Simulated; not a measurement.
# O6Hg4, r2SCAN: a self-consistent calculation at fixed positions

Program: an electronic-structure code (development build), plane waves with its own PAW datasets. The cell is a known structure type with other elements put in, at an estimated volume. It was generated, and needn't be a real material.

## Input

Lengths are in Å, energies in eV and positions fractional. Keys for the starting density, mixing and convergence are left out.

```yaml
crystal:
  lattice:
    - [0.0, 0.0, 4.103371]
    - [0.0, -5.623693, 2.051686]
    - [6.856949, 0.0, -2.051686]
  atoms:
    - { symbol: O, position: [0.8107, 0.0, 0.0] }
    - { symbol: O, position: [0.5607, 0.5, 0.5] }
    - { symbol: O, position: [0.9391, 0.5332, 0.165] }
    - { symbol: O, position: [0.3073, 0.4668, 0.835] }
    - { symbol: O, position: [0.5241, 0.0332, 0.335] }
    - { symbol: O, position: [0.2223, 0.9668, 0.665] }
    - { symbol: Hg, position: [0.5871, 0.7342, 0.9084] }
    - { symbol: Hg, position: [0.4129, 0.2658, 0.0916] }
    - { symbol: Hg, position: [0.4287, 0.2342, 0.5916] }
    - { symbol: Hg, position: [0.0713, 0.7658, 0.4084] }
kpoints:
  mp_grid: { grid: [5, 3, 3], shift: [0.5, 0.0, 0.5] }
magnetization:
  spin_polarized: false
scf:
  occupations: { method: cold, width: 0.0256 }
  lower_state_search: "off"
hamiltonian:
  pseudopotentials: { kind: paw }
  xc: r2scan
total_charge: 1
basis:
  ecutwfc: 500
```

## Result

- Free energy: -58715.3798 eV per cell, -5871.5380 eV per atom (its zero depends on the PAW datasets)
- Energy extrapolated to zero smearing: -58715.3795 eV per cell
- Valence electrons: 115
- k-points at the start of the run: 23
- Spin: not polarised

Electrons near each atom are the smooth valence density's integral over a sphere (radii in Å: O 0.95, Hg 1.40). The spheres may overlap, only waves up to 11 Å⁻¹ are summed, and the values aren't ionic charges.

| Atom | Electrons |
|---|---|
| O 1 | 5.49 |
| O 2 | 5.49 |
| O 3 | 5.47 |
| O 4 | 5.48 |
| O 5 | 5.48 |
| O 6 | 5.47 |
| Hg 7 | 18.52 |
| Hg 8 | 18.52 |
| Hg 9 | 18.52 |
| Hg 10 | 18.52 |

Long-wave Fourier components of the smooth valence density, as its integral over the cell times exp(-iG·r), in electrons:

| h k l | d, Å | Re | Im |
|---|---|---|---|
| 0 1 1 | 4.348 | -5.04 | 0.00 |
| 0 1 -1 | 4.348 | -5.04 | 0.00 |
| 1 0 0 | 3.711 | -28.3 | -12.8 |
| 1 0 -1 | 3.711 | -12.8 | 28.3 |
| 1 1 0 | 3.711 | -12.8 | 28.3 |
| 1 1 -1 | 3.711 | -28.3 | -12.8 |
| 0 0 2 | 3.429 | 22.5 | 0.00 |
| 1 0 1 | 2.947 | -6.58 | -0.52 |
| 1 0 -2 | 2.947 | 0.52 | -6.58 |
| 1 1 1 | 2.947 | 0.52 | -6.58 |
| 1 1 -2 | 2.947 | -6.58 | -0.52 |
| 0 1 2 | 2.927 | -40.9 | 0.00 |
| 0 1 -2 | 2.927 | 40.9 | 0.00 |
| 0 2 0 | 2.812 | -22.2 | 0.00 |

This state isn't known to be the ground state.
